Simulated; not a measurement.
# SbLiMgAu, a composed functional: a self-consistent calculation at fixed positions

Program: an electronic-structure code (development build), plane waves with its own PAW datasets. The cell is a known structure type with other elements put in, then strained and with its atoms displaced. It was generated, and needn't be a real material.

## Input

Lengths are in Å, energies in eV and positions fractional. Keys for the starting density, mixing and convergence are left out.

```yaml
crystal:
  lattice:
    - [-0.043661, 3.39196, 3.28118]
    - [3.26103, -5.6e-05, 3.237575]
    - [3.282378, 3.369704, -0.021404]
  atoms:
    - { symbol: Sb, position: [0.985421, 0.983626, 0.011834] }
    - { symbol: Li, position: [0.77365, 0.734171, 0.757177] }
    - { symbol: Mg, position: [0.517697, 0.499439, 0.508889] }
    - { symbol: Au, position: [0.227067, 0.247507, 0.270586] }
kpoints:
  mp_grid: { grid: [5, 5, 5], shift: [0.5, 0.0, 0.0] }
magnetization:
  spin_polarized: false
scf:
  occupations: { method: fermi_dirac }
  lower_state_search: "off"
hamiltonian:
  pseudopotentials: { kind: paw }
  xc: { exchange: r2scan, correlation: pbe }
basis:
  ecutwfc: 500
```

## Result

- Free energy: -21792.7417 eV per cell, -5448.1854 eV per atom (its zero depends on the PAW datasets)
- Energy extrapolated to zero smearing: -21792.7036 eV per cell
- Valence electrons: 47
- k-points at the start of the run: 63
- Spin: not polarised

Electrons near each atom are the smooth valence density's integral over a sphere (radii in Å: Sb 1.40, Li 1.40, Mg 1.40, Au 1.40). The spheres may overlap, only waves up to 11 Å⁻¹ are summed, and the values aren't ionic charges.

| Atom | Electrons |
|---|---|
| Sb 1 | 13.20 |
| Li 2 | 2.75 |
| Mg 3 | 8.93 |
| Au 4 | 17.96 |

Long-wave Fourier components of the smooth valence density, as its integral over the cell times exp(-iG·r), in electrons:

| h k l | d, Å | Re | Im |
|---|---|---|---|
| 1 0 0 | 3.869 | 5.21 | -10.0 |
| 0 0 1 | 3.835 | 1.06 | -12.2 |
| 1 1 1 | 3.801 | 2.17 | 14.4 |
| 0 1 0 | 3.800 | 2.73 | -10.8 |
| 1 0 1 | 3.381 | 2.24 | -0.87 |
| 0 1 1 | 3.293 | 2.40 | 1.22 |
| 1 1 0 | 3.269 | 2.27 | -0.86 |
| 1 -1 0 | 2.367 | 23.8 | -0.04 |
| 2 1 1 | 2.358 | 23.3 | 0.93 |
| 1 1 2 | 2.351 | 23.6 | -2.16 |
| 1 0 -1 | 2.343 | 23.3 | 3.03 |
| 0 1 -1 | 2.343 | 23.6 | 3.12 |
| 1 2 1 | 2.298 | 23.0 | 0.91 |
| 2 0 1 | 2.039 | -1.30 | 7.98 |

This state isn't known to be the ground state.
